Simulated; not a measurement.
# SiK2F6, PBEsol: a self-consistent calculation at fixed positions

Program: an electronic-structure code (development build), plane waves with its own PAW datasets. The cell matches entry 2101382 of the Crystallography Open Database, at 1.039 times its volume per atom.

## Input

Lengths are in Å, energies in eV and positions fractional. Keys for the starting density, mixing and convergence are left out.

```yaml
crystal:
  lattice:
    - [0.0, 4.075051, 4.075051]
    - [4.075051, 0.0, 4.075051]
    - [4.075051, 4.075051, 0.0]
  atoms:
    - { symbol: Si, position: [0.0, 0.0, 0.0] }
    - { symbol: K, position: [0.25, 0.25, 0.25] }
    - { symbol: K, position: [0.75, 0.75, 0.75] }
    - { symbol: F, position: [0.7905, 0.2095, 0.2095] }
    - { symbol: F, position: [0.2095, 0.7905, 0.2095] }
    - { symbol: F, position: [0.2095, 0.7905, 0.7905] }
    - { symbol: F, position: [0.7905, 0.2095, 0.7905] }
    - { symbol: F, position: [0.2095, 0.2095, 0.7905] }
    - { symbol: F, position: [0.7905, 0.7905, 0.2095] }
kpoints:
  mp_grid: { grid: [4, 4, 4], shift: [0.0, 0.0, 0.0] }
magnetization:
  spin_polarized: false
scf:
  occupations: { method: gaussian, width: 0.0783 }
  lower_state_search: "off"
hamiltonian:
  pseudopotentials: { kind: paw }
  xc: pbesol
basis:
  ecutwfc: 420
```

## Result

- Free energy: -8468.1464 eV per cell, -940.9052 eV per atom (its zero depends on the PAW datasets)
- Energy extrapolated to zero smearing: -8468.1464 eV per cell
- Valence electrons: 64
- k-points at the start of the run: 8
- Spin: not polarised

Electrons near each atom are the smooth valence density's integral over a sphere (radii in Å: Si 1.40, K 1.40, F 0.96). The spheres may overlap, only waves up to 11 Å⁻¹ are summed, and the values aren't ionic charges.

| Atom | Electrons |
|---|---|
| Si 1 | 7.69 |
| K 2 | 7.81 |
| K 3 | 7.81 |
| F 4 | 6.78 |
| F 5 | 6.78 |
| F 6 | 6.78 |
| F 7 | 6.78 |
| F 8 | 6.78 |
| F 9 | 6.78 |

Long-wave Fourier components of the smooth valence density, as its integral over the cell times exp(-iG·r), in electrons:

| h k l | d, Å | Re | Im |
|---|---|---|---|
| 0 0 1 | 4.705 | 11.7 | 0.00 |
| 0 1 0 | 4.705 | 11.7 | 0.00 |
| 1 0 0 | 4.705 | 11.7 | 0.00 |
| 1 1 1 | 4.705 | 11.7 | 0.00 |
| 0 1 1 | 4.075 | 3.07 | 0.00 |
| 1 0 1 | 4.075 | 3.07 | 0.00 |
| 1 1 0 | 4.075 | 3.07 | 0.00 |
| 0 1 -1 | 2.881 | 2.47 | 0.00 |
| 1 0 -1 | 2.881 | 2.47 | 0.00 |
| 1 1 2 | 2.881 | 2.47 | 0.00 |
| 1 2 1 | 2.881 | 2.47 | 0.00 |
| 1 -1 0 | 2.881 | 2.47 | 0.00 |
| 2 1 1 | 2.881 | 2.47 | 0.00 |
| 0 1 2 | 2.457 | -1.43 | 0.00 |

This state isn't known to be the ground state.
